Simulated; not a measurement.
# C4CdHo, PBE: a self-consistent calculation at fixed positions

Program: an electronic-structure code (development build), plane waves with its own PAW datasets. The cell is a known structure type with other elements put in, at an estimated volume. It was generated, and needn't be a real material.

## Input

Lengths are in Å, energies in eV and positions fractional. Keys for the starting density, mixing and convergence are left out.

```yaml
crystal:
  lattice:
    - [0.0, 3.330112, 3.330112]
    - [3.330112, 0.0, 3.330112]
    - [3.330112, 3.330112, 0.0]
  atoms:
    - { symbol: C, position: [0.37423, 0.37423, 0.37423] }
    - { symbol: C, position: [0.87731, 0.37423, 0.37423] }
    - { symbol: C, position: [0.37423, 0.37423, 0.87731] }
    - { symbol: C, position: [0.37423, 0.87731, 0.37423] }
    - { symbol: Cd, position: [0.0, 0.0, 0.0] }
    - { symbol: Ho, position: [0.75, 0.75, 0.75] }
kpoints:
  mp_grid: { grid: [5, 5, 5], shift: [0.0, 0.0, 0.0] }
magnetization:
  spin_polarized: false
scf:
  occupations: { method: fermi_dirac }
  lower_state_search: "off"
hamiltonian:
  pseudopotentials: { kind: paw }
  xc: pbe
basis:
  ecutwfc: 420
```

## Result

- Free energy: -20561.4724 eV per cell, -3426.9121 eV per atom (its zero depends on the PAW datasets)
- Energy extrapolated to zero smearing: -20561.1502 eV per cell
- Valence electrons: 57
- k-points at the start of the run: 10
- Spin: not polarised

Electrons near each atom are the smooth valence density's integral over a sphere (radii in Å: C 1.06, Cd 1.40, Ho 1.40). The spheres may overlap, only waves up to 11 Å⁻¹ are summed, and the values aren't ionic charges.

| Atom | Electrons |
|---|---|
| C 1 | 3.23 |
| C 2 | 3.23 |
| C 3 | 3.23 |
| C 4 | 3.23 |
| Cd 5 | 18.77 |
| Ho 6 | 19.07 |

Long-wave Fourier components of the smooth valence density, as its integral over the cell times exp(-iG·r), in electrons:

| h k l | d, Å | Re | Im |
|---|---|---|---|
| 1 1 1 | 3.845 | 11.5 | -11.7 |
| 0 1 0 | 3.845 | 11.5 | 11.7 |
| 1 0 0 | 3.845 | 11.5 | 11.7 |
| 0 0 1 | 3.845 | 11.5 | 11.7 |
| 0 1 1 | 3.330 | -0.29 | 0.00 |
| 1 0 1 | 3.330 | -0.29 | 0.00 |
| 1 1 0 | 3.330 | -0.29 | 0.00 |
| 1 1 2 | 2.355 | 22.1 | 0.00 |
| 1 2 1 | 2.355 | 22.1 | 0.00 |
| 1 -1 0 | 2.355 | 22.1 | 0.00 |
| 2 1 1 | 2.355 | 22.1 | 0.00 |
| 0 1 -1 | 2.355 | 22.1 | 0.00 |
| 1 0 -1 | 2.355 | 22.1 | 0.00 |
| 0 1 2 | 2.008 | 10.9 | -11.0 |

This state isn't known to be the ground state.
